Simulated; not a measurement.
# Y2BrClMo2O8, LDA: a self-consistent calculation at fixed positions

Program: an electronic-structure code (development build), plane waves with its own PAW datasets. The cell is a crystal's, with a point defect. It was generated, and needn't be a real material.

## Input

Lengths are in Å, energies in eV and positions fractional. Keys for the starting density, mixing and convergence are left out.

```yaml
crystal:
  lattice:
    - [5.434224, 3.55687, -0.168077]
    - [5.41606, -3.531186, 0.00739]
    - [2.240022, 0.163628, -6.8061]
  atoms:
    - { symbol: "Y", position: [0.220824, 0.223741, 0.89219] }
    - { symbol: "Y", position: [0.769035, 0.794707, 0.109036] }
    - { symbol: Br, position: [0.012373, 0.999643, 0.239453] }
    - { symbol: Cl, position: [0.997866, 0.99141, 0.753877] }
    - { symbol: Mo, position: [0.3632, 0.368201, 0.271772] }
    - { symbol: Mo, position: [0.643268, 0.636538, 0.723646] }
    - { symbol: O, position: [0.301938, 0.286769, 0.544254] }
    - { symbol: O, position: [0.704482, 0.70787, 0.47082] }
    - { symbol: O, position: [0.450166, 0.459802, 0.800345] }
    - { symbol: O, position: [0.535486, 0.547614, 0.202787] }
    - { symbol: O, position: [0.510129, 0.898604, 0.84163] }
    - { symbol: O, position: [0.113558, 0.499441, 0.153653] }
    - { symbol: O, position: [0.495678, 0.099576, 0.153675] }
    - { symbol: O, position: [0.891364, 0.515207, 0.840439] }
kpoints:
  mp_grid: { grid: [3, 3, 3], shift: [0.5, 0.5, 0.0] }
magnetization:
  spin_polarized: false
scf:
  occupations: { method: fermi_dirac }
  lower_state_search: "off"
hamiltonian:
  pseudopotentials: { kind: paw }
  xc: lda
basis:
  ecutwfc: 420
```

## Result

- Free energy: -25369.0710 eV per cell, -1812.0765 eV per atom (its zero depends on the PAW datasets)
- Energy extrapolated to zero smearing: -25369.0709 eV per cell
- Valence electrons: 112
- k-points at the start of the run: 14
- Spin: not polarised

Electrons near each atom are the smooth valence density's integral over a sphere (radii in Å: Y 1.40, Br 1.40, Cl 1.28, Mo 1.40, O 0.95). The spheres may overlap, only waves up to 11 Å⁻¹ are summed, and the values aren't ionic charges.

| Atom | Electrons |
|---|---|
| Y 1 | 8.81 |
| Y 2 | 8.85 |
| Br 3 | 6.11 |
| Cl 4 | 6.16 |
| Mo 5 | 13.55 |
| Mo 6 | 13.83 |
| O 7 | 5.59 |
| O 8 | 5.72 |
| O 9 | 5.57 |
| O 10 | 5.62 |
| O 11 | 5.68 |
| O 12 | 5.65 |
| O 13 | 5.70 |
| O 14 | 5.68 |

Long-wave Fourier components of the smooth valence density, as its integral over the cell times exp(-iG·r), in electrons:

| h k l | d, Å | Re | Im |
|---|---|---|---|
| 0 0 1 | 6.766 | 16.0 | 0.95 |
| 0 1 0 | 5.857 | -15.5 | 1.08 |
| 1 0 0 | 5.799 | -17.2 | -0.37 |
| 1 1 0 | 5.128 | -24.8 | 1.42 |
| 1 0 1 | 4.990 | -5.09 | 0.41 |
| 1 1 1 | 4.936 | 18.9 | -0.26 |
| 0 1 1 | 4.790 | -3.33 | -0.29 |
| 0 1 -1 | 4.138 | 9.62 | -0.21 |
| 1 0 -1 | 3.984 | 9.83 | -1.75 |
| 1 1 -1 | 3.564 | -28.8 | 2.08 |
| 1 -1 0 | 3.541 | 42.1 | 0.82 |
| 0 0 2 | 3.383 | -27.6 | -1.67 |
| 1 1 2 | 3.376 | -6.28 | 0.06 |
| 1 0 2 | 3.257 | 14.7 | 1.13 |

This state isn't known to be the ground state.
